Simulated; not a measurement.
# Pd3YbB, PBE: a self-consistent calculation at fixed positions

Program: an electronic-structure code (development build), plane waves with its own PAW datasets. The cell matches entry 1511301 of the Crystallography Open Database, at 0.980 times its volume per atom.

## Input

Lengths are in Å, energies in eV and positions fractional. Keys for the starting density, mixing and convergence are left out.

```yaml
crystal:
  lattice:
    - [4.060395, 0.0, 0.0]
    - [0.0, 4.060395, 0.0]
    - [0.0, 0.0, 4.060395]
  atoms:
    - { symbol: Pd, position: [0.0, 0.5, 0.5] }
    - { symbol: Pd, position: [0.5, 0.0, 0.5] }
    - { symbol: Pd, position: [0.5, 0.5, 0.0] }
    - { symbol: Yb, position: [0.0, 0.0, 0.0] }
    - { symbol: B, position: [0.5, 0.5, 0.5] }
kpoints:
  mp_grid: { grid: [5, 5, 5], shift: [0.5, 0.5, 0.5] }
magnetization:
  spin_polarized: false
scf:
  occupations: { method: fermi_dirac }
  lower_state_search: "off"
hamiltonian:
  pseudopotentials: { kind: paw }
  xc: pbe
basis:
  ecutwfc: 420
```

## Result

- Free energy: -34871.2093 eV per cell, -6974.2419 eV per atom (its zero depends on the PAW datasets)
- Energy extrapolated to zero smearing: -34871.0962 eV per cell
- Valence electrons: 81
- k-points at the start of the run: 10
- Spin: not polarised

Electrons near each atom are the smooth valence density's integral over a sphere (radii in Å: Pd 1.40, Yb 1.40, B 1.15). The spheres may overlap, only waves up to 11 Å⁻¹ are summed, and the values aren't ionic charges.

| Atom | Electrons |
|---|---|
| Pd 1 | 17.80 |
| Pd 2 | 17.80 |
| Pd 3 | 17.80 |
| Yb 4 | 22.33 |
| B 5 | 3.69 |

Long-wave Fourier components of the smooth valence density, as its integral over the cell times exp(-iG·r), in electrons:

| h k l | d, Å | Re | Im |
|---|---|---|---|
| 0 0 1 | 4.060 | 3.11 | 0.00 |
| 0 1 0 | 4.060 | 3.11 | 0.00 |
| 1 0 0 | 4.060 | 3.11 | 0.00 |
| 0 1 1 | 2.871 | 6.04 | 0.00 |
| 0 1 -1 | 2.871 | 6.04 | 0.00 |
| 1 0 1 | 2.871 | 6.04 | 0.00 |
| 1 0 -1 | 2.871 | 6.04 | 0.00 |
| 1 1 0 | 2.871 | 6.04 | 0.00 |
| 1 -1 0 | 2.871 | 6.04 | 0.00 |
| 1 1 1 | 2.344 | 40.3 | 0.00 |
| 1 1 -1 | 2.344 | 40.3 | 0.00 |
| 1 -1 1 | 2.344 | 40.3 | 0.00 |
| 1 -1 -1 | 2.344 | 40.3 | 0.00 |
| 0 0 2 | 2.030 | 35.2 | 0.00 |

This state isn't known to be the ground state.
